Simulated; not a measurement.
# O6Sr2CuTe, PBE +U: a self-consistent calculation at fixed positions

Program: an electronic-structure code (development build), plane waves with its own PAW datasets. The cell is strained, with displaced atoms. It was generated, and needn't be a real material.

## Input

Lengths are in Å, energies in eV and positions fractional. Keys for the starting density, mixing and convergence are left out.

```yaml
crystal:
  lattice:
    - [0.068983, 5.241467, -0.060396]
    - [5.444073, 0.068983, 0.041121]
    - [2.724475, 2.702303, -4.167061]
  atoms:
    - { symbol: O, position: [0.178728, 0.319511, 0.027219] }
    - { symbol: O, position: [0.334866, 0.82047, 0.955828] }
    - { symbol: O, position: [0.775931, 0.711762, 0.971797] }
    - { symbol: O, position: [0.669151, 0.188168, 0.070159] }
    - { symbol: O, position: [0.281791, 0.249727, 0.455865] }
    - { symbol: O, position: [0.686097, 0.71312, 0.64588] }
    - { symbol: Sr, position: [0.735488, 0.23847, 0.509931] }
    - { symbol: Sr, position: [0.245039, 0.700771, 0.508924] }
    - { symbol: Cu, position: [0.990427, 0.998151, 0.992015], spin: 1.0 }
    - { symbol: Te, position: [0.523318, 0.496546, 0.018168] }
kpoints:
  mp_grid: { grid: [4, 4, 4], shift: [0.0, 0.5, 0.5] }
magnetization:
  spin_polarized: true
scf:
  occupations: { method: fermi_dirac }
hamiltonian:
  pseudopotentials: { kind: paw }
  xc: pbe
  hubbard:
    projectors: all-electron-ortho-atomic
    sites: [{ species: Cu, l: d, u_eff: 4.47 }]
basis:
  ecutwfc: 420
```

## Result

- Free energy: -24092.5132 eV per cell, -2409.2513 eV per atom (its zero depends on the PAW datasets)
- Energy extrapolated to zero smearing: -24092.5109 eV per cell
- Valence electrons: 91
- k-points at the start of the run: 32
- Spin: collinear
- Total spin moment of the cell: about 1.0 μB

Electrons near each atom are the smooth valence density's integral over a sphere (radii in Å: O 0.95, Sr 1.40, Cu 1.40, Te 1.40). The spheres may overlap, only waves up to 11 Å⁻¹ are summed, and the values aren't ionic charges. The spin moments are the program's own, from other spheres that don't overlap.

| Atom | Electrons | Spin moment, μB |
|---|---|---|
| O 1 | 5.71 | 0.11 |
| O 2 | 5.78 | 0.12 |
| O 3 | 6.09 | 0.04 |
| O 4 | 5.90 | 0.05 |
| O 5 | 5.84 | 0.02 |
| O 6 | 6.18 | 0.02 |
| Sr 7 | 8.16 | 0.00 |
| Sr 8 | 8.11 | 0.00 |
| Cu 9 | 18.76 | 0.58 |
| Te 10 | 17.77 | 0.00 |

Eigenvalues of the Hubbard occupation matrices (spin up; spin down):

- Cu 9 3d: 0.99 0.99 1.00 1.00 1.00; 0.45 0.98 1.00 1.00 1.00

Long-wave Fourier components of the smooth valence density, as its integral over the cell times exp(-iG·r), in electrons:

| h k l | d, Å | Re | Im |
|---|---|---|---|
| 0 1 0 | 4.586 | 2.59 | -0.30 |
| 0 1 1 | 4.521 | -3.34 | 3.76 |
| 1 0 1 | 4.479 | 1.90 | 5.79 |
| 1 0 0 | 4.387 | -0.91 | 2.81 |
| 0 0 1 | 4.156 | 26.8 | 2.22 |
| 1 1 1 | 3.825 | 23.1 | -5.51 |
| 1 -1 0 | 3.726 | 22.5 | 2.09 |
| 1 1 2 | 2.823 | 25.0 | 0.99 |
| 1 -1 1 | 2.813 | 22.1 | 2.43 |
| 1 1 0 | 2.806 | 19.4 | -0.26 |
| 1 -1 -1 | 2.738 | 22.8 | -2.31 |
| 0 2 1 | 2.721 | 24.8 | 4.32 |
| 2 0 1 | 2.620 | 23.4 | -2.89 |
| 0 1 -1 | 2.485 | 15.2 | 1.35 |

This state isn't known to be the ground state.
